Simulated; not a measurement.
# Co4S16Mo7, r2SCAN: a self-consistent calculation at fixed positions

Program: an electronic-structure code (development build), plane waves with its own PAW datasets. The cell is a crystal's, with a point defect. It was generated, and needn't be a real material. It carries a charge of +1 e.

## Input

Lengths are in Å, energies in eV and positions fractional. Keys for the starting density, mixing and convergence are left out.

```yaml
crystal:
  lattice:
    - [-2.811928, 9.635504, 5.156387]
    - [3.610699, -1.635294, 5.193791]
    - [2.91225, 3.302661, -5.273957]
  atoms:
    - { symbol: Co, position: [0.987076, 0.014732, 0.026356] }
    - { symbol: Co, position: [0.256168, 0.032186, 0.277811] }
    - { symbol: Co, position: [0.515081, 0.980691, 0.492492] }
    - { symbol: Co, position: [0.750792, 0.017278, 0.762136] }
    - { symbol: S, position: [0.053429, 0.710166, 0.086898] }
    - { symbol: S, position: [0.346939, 0.725182, 0.332481] }
    - { symbol: S, position: [0.610701, 0.729537, 0.61202] }
    - { symbol: S, position: [0.836937, 0.69581, 0.843099] }
    - { symbol: S, position: [0.155901, 0.307603, 0.174906] }
    - { symbol: S, position: [0.421591, 0.277451, 0.372985] }
    - { symbol: S, position: [0.65232, 0.302953, 0.609608] }
    - { symbol: S, position: [0.908449, 0.245061, 0.881152] }
    - { symbol: S, position: [0.15662, 0.212913, 0.646201] }
    - { symbol: S, position: [0.423387, 0.188538, 0.834512] }
    - { symbol: S, position: [0.676795, 0.184909, 0.092323] }
    - { symbol: S, position: [0.925556, 0.206448, 0.377851] }
    - { symbol: S, position: [0.073373, 0.796587, 0.659336] }
    - { symbol: S, position: [0.31609, 0.811238, 0.886058] }
    - { symbol: S, position: [0.57616, 0.787145, 0.156813] }
    - { symbol: S, position: [0.842971, 0.801371, 0.397734] }
    - { symbol: Mo, position: [0.490933, 0.508366, 0.78479] }
    - { symbol: Mo, position: [0.729762, 0.527166, 0.043011] }
    - { symbol: Mo, position: [0.995712, 0.51859, 0.321802] }
    - { symbol: Mo, position: [0.030148, 0.526483, 0.725538] }
    - { symbol: Mo, position: [0.261498, 0.462071, 0.934654] }
    - { symbol: Mo, position: [0.512819, 0.516886, 0.202314] }
    - { symbol: Mo, position: [0.740763, 0.471544, 0.444447] }
kpoints:
  mp_grid: { grid: [2, 3, 3], shift: [0.0, 0.0, 0.0] }
magnetization:
  spin_polarized: false
scf:
  occupations: { method: fermi_dirac }
  lower_state_search: "off"
hamiltonian:
  pseudopotentials: { kind: paw }
  xc: r2scan
total_charge: 1
basis:
  ecutwfc: 500
```

## Result

- Free energy: -69814.0538 eV per cell, -2585.7057 eV per atom (its zero depends on the PAW datasets)
- Energy extrapolated to zero smearing: -69813.8150 eV per cell
- Valence electrons: 261
- k-points at the start of the run: 10
- Spin: not polarised

Electrons near each atom are the smooth valence density's integral over a sphere (radii in Å: Co 1.39, S 1.32, Mo 1.40). The spheres may overlap, only waves up to 11 Å⁻¹ are summed, and the values aren't ionic charges.

| Atom | Electrons |
|---|---|
| Co 1 | 16.83 |
| Co 2 | 16.38 |
| Co 3 | 16.94 |
| Co 4 | 16.97 |
| S 5 | 5.62 |
| S 6 | 5.52 |
| S 7 | 5.78 |
| S 8 | 5.51 |
| S 9 | 5.48 |
| S 10 | 5.31 |
| S 11 | 5.74 |
| S 12 | 5.45 |
| S 13 | 5.63 |
| S 14 | 5.49 |
| S 15 | 5.57 |
| S 16 | 5.49 |
| S 17 | 5.76 |
| S 18 | 5.21 |
| S 19 | 6.03 |
| S 20 | 5.44 |
| Mo 21 | 12.77 |
| Mo 22 | 12.74 |
| Mo 23 | 13.00 |
| Mo 24 | 13.29 |
| Mo 25 | 12.75 |
| Mo 26 | 13.15 |
| Mo 27 | 13.21 |

Long-wave Fourier components of the smooth valence density, as the integral over the cell of the density times exp(-iG·r), in electrons:

| h k l | d, Å | Re | Im |
|---|---|---|---|
| 1 0 0 | 11.272 | -2.28 | 16.5 |
| 0 0 1 | 5.958 | 7.70 | -2.95 |
| 0 1 -1 | 5.785 | -9.79 | -0.29 |
| 0 1 0 | 5.672 | -15.1 | -1.82 |
| 2 0 0 | 5.636 | 13.8 | -5.50 |
| 1 0 -1 | 5.371 | 33.7 | -9.69 |
| 1 1 -1 | 5.215 | 76.5 | 10.4 |
| 1 0 1 | 5.170 | 2.20 | -5.67 |
| 1 -1 0 | 5.092 | 6.61 | -5.41 |
| 1 -1 1 | 5.081 | 7.07 | 8.85 |
| 1 1 0 | 5.041 | -2.36 | -7.93 |
| 2 0 -1 | 4.192 | -11.4 | 8.01 |
| 2 1 -1 | 4.103 | 6.61 | 4.42 |
| 2 -1 0 | 4.023 | -10.2 | -2.23 |

This state isn't known to be the ground state. Spin polarisation was switched off, and a magnetic state may lie much lower.
